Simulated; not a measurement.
# SrSi6, r2SCAN: a self-consistent calculation at fixed positions

Program: an electronic-structure code (development build), plane waves with its own PAW datasets. The cell is a known structure type with other elements put in, then strained and with its atoms displaced. It was generated, and needn't be a real material.

## Input

Lengths are in Å, energies in eV and positions fractional. Keys for the starting density, mixing and convergence are left out.

```yaml
crystal:
  lattice:
    - [5.146385, -0.009218, 0.001473]
    - [-0.009218, 5.127, 0.044374]
    - [0.001473, 0.044374, 5.246871]
  atoms:
    - { symbol: Sr, position: [0.027731, 0.970121, 0.007092] }
    - { symbol: Si, position: [0.52362, 0.486311, 0.210876] }
    - { symbol: Si, position: [0.543291, 0.536419, 0.787011] }
    - { symbol: Si, position: [0.231402, 0.505861, 0.484237] }
    - { symbol: Si, position: [0.771965, 0.509107, 0.499556] }
    - { symbol: Si, position: [0.49757, 0.223643, 0.491378] }
    - { symbol: Si, position: [0.515568, 0.805621, 0.532165] }
kpoints:
  mp_grid: { grid: [4, 4, 4], shift: [0.5, 0.0, 0.5] }
magnetization:
  spin_polarized: false
scf:
  occupations: { method: fermi_dirac, width: 0.0108 }
  lower_state_search: "off"
hamiltonian:
  pseudopotentials: { kind: paw }
  xc: r2scan
basis:
  ecutwfc: 500
```

## Result

- Free energy: -7376.2682 eV per cell, -1053.7526 eV per atom (its zero depends on the PAW datasets)
- Energy extrapolated to zero smearing: -7376.2672 eV per cell
- Valence electrons: 34
- k-points at the start of the run: 32
- Spin: not polarised

Electrons near each atom are the smooth valence density's integral over a sphere (radii in Å: Sr 1.40, Si 1.40). The spheres may overlap, only waves up to 11 Å⁻¹ are summed, and the values aren't ionic charges.

| Atom | Electrons |
|---|---|
| Sr 1 | 7.92 |
| Si 2 | 4.67 |
| Si 3 | 4.75 |
| Si 4 | 4.49 |
| Si 5 | 5.01 |
| Si 6 | 4.83 |
| Si 7 | 4.72 |

Long-wave Fourier components of the smooth valence density, as its integral over the cell times exp(-iG·r), in electrons:

| h k l | d, Å | Re | Im |
|---|---|---|---|
| 0 0 1 | 5.246 | -2.23 | -0.19 |
| 1 0 0 | 5.146 | -2.82 | 0.10 |
| 0 1 0 | 5.126 | -2.22 | 1.86 |
| 0 1 1 | 3.698 | 6.40 | 1.15 |
| 1 0 1 | 3.675 | 7.28 | -1.47 |
| 1 0 -1 | 3.673 | 8.32 | -0.47 |
| 1 -1 0 | 3.639 | 7.64 | -2.56 |
| 0 1 -1 | 3.636 | 8.27 | 0.98 |
| 1 1 0 | 3.625 | 7.28 | -0.72 |
| 1 -1 -1 | 3.006 | 5.72 | -1.42 |
| 1 1 1 | 3.000 | 6.70 | -0.57 |
| 1 -1 1 | 2.974 | 4.60 | -1.75 |
| 1 1 -1 | 2.965 | 4.71 | 0.31 |
| 0 0 2 | 2.623 | 5.52 | -0.42 |

This state isn't known to be the ground state.
